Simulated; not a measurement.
# Br16Be8, r2SCAN: a self-consistent calculation at fixed positions

Program: an electronic-structure code (development build), plane waves with its own PAW datasets. The cell is a crystal's, with a point defect. It was generated, and needn't be a real material.

## Input

Lengths are in Å, energies in eV and positions fractional. Keys for the starting density, mixing and convergence are left out.

```yaml
crystal:
  lattice:
    - [2.853848, -5.161427, 8.268238]
    - [8.668993, -5.363553, -2.918537]
    - [2.773193, 5.226877, 2.824044]
  atoms:
    - { symbol: Br, position: [0.45517, 0.332873, 0.012738] }
    - { symbol: Br, position: [0.458891, 0.841591, 0.481134] }
    - { symbol: Br, position: [0.955325, 0.065642, 0.21089] }
    - { symbol: Br, position: [0.927428, 0.592983, 0.778661] }
    - { symbol: Br, position: [0.083141, 0.401834, 0.231906] }
    - { symbol: Br, position: [0.078939, 0.911765, 0.761377] }
    - { symbol: Br, position: [0.569456, 0.160026, 0.471027] }
    - { symbol: Br, position: [0.546111, 0.652991, 0.012729] }
    - { symbol: Br, position: [0.300133, 0.002619, 0.093584] }
    - { symbol: Br, position: [0.312822, 0.50793, 0.578248] }
    - { symbol: Br, position: [0.798678, 0.278531, 0.815537] }
    - { symbol: Br, position: [0.807646, 0.754507, 0.325641] }
    - { symbol: Br, position: [0.191569, 0.252423, 0.680578] }
    - { symbol: Br, position: [0.179802, 0.751127, 0.166697] }
    - { symbol: Br, position: [0.664727, 0.476042, 0.44134] }
    - { symbol: Be, position: [0.681938, 0.991303, 0.905215] }
    - { symbol: Be, position: [0.113075, 0.450216, 0.520189] }
    - { symbol: Be, position: [0.127979, 0.928394, 0.06889] }
    - { symbol: Be, position: [0.633819, 0.179443, 0.844614] }
    - { symbol: Be, position: [0.619971, 0.686248, 0.303622] }
    - { symbol: Be, position: [0.372462, 0.310109, 0.696734] }
    - { symbol: Br, position: [0.352501, 0.831944, 0.221201] }
    - { symbol: Be, position: [0.869794, 0.052368, 0.925805] }
    - { symbol: Be, position: [0.880653, 0.562973, 0.412839] }
kpoints:
  mp_grid: { grid: [2, 2, 3], shift: [0.5, 0.5, 0.5] }
magnetization:
  spin_polarized: false
scf:
  occupations: { method: fermi_dirac }
  lower_state_search: "off"
hamiltonian:
  pseudopotentials: { kind: paw }
  xc: r2scan
total_charge: 1
basis:
  ecutwfc: 500
```

## Result

- Free energy: -45440.1144 eV per cell, -1893.3381 eV per atom (its zero depends on the PAW datasets)
- Energy extrapolated to zero smearing: -45440.0059 eV per cell
- Valence electrons: 127
- k-points at the start of the run: 6
- Spin: not polarised

Electrons near each atom are the smooth valence density's integral over a sphere (radii in Å: Br 1.40, Be 1.31). The spheres may overlap, only waves up to 11 Å⁻¹ are summed, and the values aren't ionic charges.

| Atom | Electrons |
|---|---|
| Br 1 | 6.13 |
| Br 2 | 6.45 |
| Br 3 | 6.27 |
| Br 4 | 6.04 |
| Br 5 | 6.20 |
| Br 6 | 6.19 |
| Br 7 | 6.05 |
| Br 8 | 6.26 |
| Br 9 | 6.44 |
| Br 10 | 6.13 |
| Br 11 | 6.07 |
| Br 12 | 6.17 |
| Br 13 | 6.17 |
| Br 14 | 6.40 |
| Br 15 | 6.01 |
| Be 16 | 1.30 |
| Be 17 | 2.06 |
| Be 18 | 2.88 |
| Be 19 | 1.88 |
| Be 20 | 2.16 |
| Be 21 | 1.89 |
| Br 22 | 7.14 |
| Be 23 | 1.81 |
| Be 24 | 1.57 |

Long-wave Fourier components of the smooth valence density, as its integral over the cell times exp(-iG·r), in electrons:

| h k l | d, Å | Re | Im |
|---|---|---|---|
| 0 1 0 | 10.024 | -2.66 | 3.72 |
| 1 0 0 | 9.733 | -2.83 | -8.78 |
| 1 1 0 | 8.223 | 6.19 | -7.34 |
| 0 0 1 | 6.410 | -0.07 | -8.36 |
| 1 -1 0 | 6.175 | -1.03 | -6.26 |
| 0 1 -1 | 5.970 | -7.14 | 7.37 |
| 1 0 1 | 5.665 | 1.45 | 0.23 |
| 1 1 -1 | 5.225 | 21.3 | -3.64 |
| 1 0 -1 | 5.088 | 7.86 | -8.67 |
| 1 2 0 | 5.068 | 25.7 | -3.87 |
| 0 2 0 | 5.012 | -4.58 | 6.73 |
| 0 1 1 | 4.967 | 22.4 | -5.10 |
| 1 -1 1 | 4.963 | 5.79 | -2.06 |
| 2 1 0 | 4.954 | -3.65 | 4.00 |

This state isn't known to be the ground state.
